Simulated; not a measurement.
# Ba2CuBrO2, HSE06: a self-consistent calculation at fixed positions

Program: an electronic-structure code (development build), plane waves with its own PAW datasets. The cell is strained, with displaced atoms. It was generated, and needn't be a real material.

## Input

Lengths are in Å, energies in eV and positions fractional. Keys for the starting density, mixing and convergence are left out.

```yaml
crystal:
  lattice:
    - [4.300645, -0.009664, -0.016967]
    - [-2.158692, 3.768297, 0.009114]
    - [-2.191976, 1.260988, 9.976348]
  atoms:
    - { symbol: Ba, position: [0.734057, 0.215206, 0.242342], spin: 0.0 }
    - { symbol: Ba, position: [0.252145, 0.748147, 0.764484], spin: 0.0 }
    - { symbol: Cu, position: [0.480211, 0.500584, 0.496359], spin: 1.0 }
    - { symbol: Br, position: [0.006114, 0.990352, 0.99596], spin: 0.0 }
    - { symbol: O, position: [0.423345, 0.558876, 0.320285], spin: 0.0 }
    - { symbol: O, position: [0.574544, 0.441714, 0.686132], spin: 0.0 }
kpoints:
  mp_grid: { grid: [3, 3, 1], shift: [0, 0, 0] }
magnetization:
  spin_polarized: true
scf:
  occupations: { method: fermi_dirac }
hamiltonian:
  pseudopotentials: { kind: paw }
  xc: hse06
basis:
  ecutwfc: 420
```

## Result

The hybrid ran on the mesh above. Its free energy and density were then corrected to a 5×5×2 mesh, by adding the change that a PBE run showed between the two meshes.

- Free energy: -22459.9640 eV per cell, -3743.3273 eV per atom (its zero depends on the PAW datasets)
- Valence electrons: 58
- k-points at the start of the run: 5
- Spin: collinear, with every site's spin moment under 0.01 μB

Electrons near each atom are the smooth valence density's integral over a sphere (radii in Å: Ba 1.40, Cu 1.40, Br 1.40, O 0.95). The spheres may overlap, only waves up to 11 Å⁻¹ are summed, and the values aren't ionic charges.

| Atom | Electrons |
|---|---|
| Ba 1 | 7.37 |
| Ba 2 | 7.38 |
| Cu 3 | 19.12 |
| Br 4 | 6.13 |
| O 5 | 5.72 |
| O 6 | 5.65 |

Long-wave Fourier components of the smooth valence density, as its integral over the cell times exp(-iG·r), in electrons:

| h k l | d, Å | Re | Im |
|---|---|---|---|
| 0 0 1 | 9.967 | -15.6 | -0.15 |
| 0 0 2 | 4.984 | 1.98 | 1.88 |
| 0 1 0 | 3.734 | -20.6 | 0.44 |
| 1 -1 -1 | 3.716 | -22.7 | -2.40 |
| 1 0 0 | 3.695 | -21.4 | -2.20 |
| 0 1 1 | 3.650 | 17.7 | -0.38 |
| 1 -1 0 | 3.623 | 17.0 | 2.33 |
| 1 0 -1 | 3.622 | 18.2 | 0.96 |
| 0 1 -1 | 3.361 | 27.6 | 0.85 |
| 1 -1 -2 | 3.355 | 28.0 | 0.56 |
| 1 0 1 | 3.326 | 26.1 | 2.36 |
| 0 0 3 | 3.322 | -4.13 | -1.25 |
| 0 1 2 | 3.186 | -10.2 | -0.55 |
| 1 0 -2 | 3.172 | -9.87 | -1.39 |

This state isn't known to be the ground state.
